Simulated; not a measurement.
# NiCr2S4, r2SCAN +U: a self-consistent calculation at fixed positions

Program: an electronic-structure code (development build), plane waves with its own PAW datasets. The cell matches entry 1008079 of the Crystallography Open Database, at 1.030 times its volume per atom.

## Input

Lengths are in Å, energies in eV and positions fractional. Keys for the starting density, mixing and convergence are left out.

```yaml
crystal:
  lattice:
    - [-3.10246833, 1.72692056, 5.6241662]
    - [2.89630835, -1.72692056, 5.6241662]
    - [3.10246833, 1.72692056, -5.6241662]
  atoms:
    - { symbol: Ni, position: [0.5, 0.5, 0.0] }
    - { symbol: Cr, position: [0.242, 0.2513, 0.0093] }
    - { symbol: Cr, position: [0.758, 0.7487, 0.9907] }
    - { symbol: S, position: [0.87, 0.218, 0.348] }
    - { symbol: S, position: [0.13, 0.782, 0.652] }
    - { symbol: S, position: [0.381, 0.704, 0.323] }
    - { symbol: S, position: [0.619, 0.296, 0.677] }
kpoints:
  mp_grid: { grid: [5, 4, 6], shift: [0.5, 0.0, 0.0] }
magnetization:
  spin_polarized: true
scf:
  occupations: { method: fermi_dirac }
hamiltonian:
  pseudopotentials: { kind: paw }
  xc: r2scan
  hubbard:
    projectors: all-electron-ortho-atomic
    sites:
      - { species: Cr, l: d, u_eff: 3.16 }
      - { species: Ni, l: d, u_eff: 3.63 }
basis:
  ecutwfc: 500
```

## Result

- Free energy: -16235.5136 eV per cell, -2319.3591 eV per atom (its zero depends on the PAW datasets)
- Energy extrapolated to zero smearing: -16235.5130 eV per cell
- Valence electrons: 70
- k-points at the start of the run: 62
- Spin: collinear
- Total spin moment of the cell: about 8.0 μB

Electrons near each atom are the smooth valence density's integral over a sphere (radii in Å: Ni 1.38, Cr 1.40, S 1.32). The spheres may overlap, only waves up to 11 Å⁻¹ are summed, and the values aren't ionic charges. The spin moments are the program's own, from other spheres that don't overlap.

| Atom | Electrons | Spin moment, μB |
|---|---|---|
| Ni 1 | 17.46 | 1.55 |
| Cr 2 | 13.26 | 3.08 |
| Cr 3 | 13.26 | 3.08 |
| S 4 | 5.52 | -0.04 |
| S 5 | 5.52 | -0.04 |
| S 6 | 5.46 | -0.15 |
| S 7 | 5.46 | -0.15 |

Long-wave Fourier components of the smooth valence density, as its integral over the cell times exp(-iG·r), in electrons:

| h k l | d, Å | Re | Im |
|---|---|---|---|
| 1 1 -1 | 5.624 | -7.75 | 0.00 |
| 1 0 -1 | 5.333 | -13.9 | 0.00 |
| 0 1 0 | 5.253 | -17.1 | 0.00 |
| 0 1 -1 | 3.302 | -13.3 | 0.00 |
| 1 0 0 | 3.302 | -13.3 | 0.00 |
| 2 1 -2 | 3.206 | -15.8 | 0.00 |
| 1 2 -1 | 3.154 | -15.5 | 0.00 |
| 1 -1 -1 | 2.999 | 27.0 | 0.00 |
| 0 0 1 | 2.993 | 26.7 | 0.00 |
| 1 -1 0 | 2.993 | 26.7 | 0.00 |
| 2 2 -2 | 2.812 | 21.2 | 0.00 |
| 2 0 -2 | 2.667 | 3.11 | 0.00 |
| 1 1 -2 | 2.652 | -11.3 | 0.00 |
| 2 0 -1 | 2.652 | -11.3 | 0.00 |

This state isn't known to be the ground state.
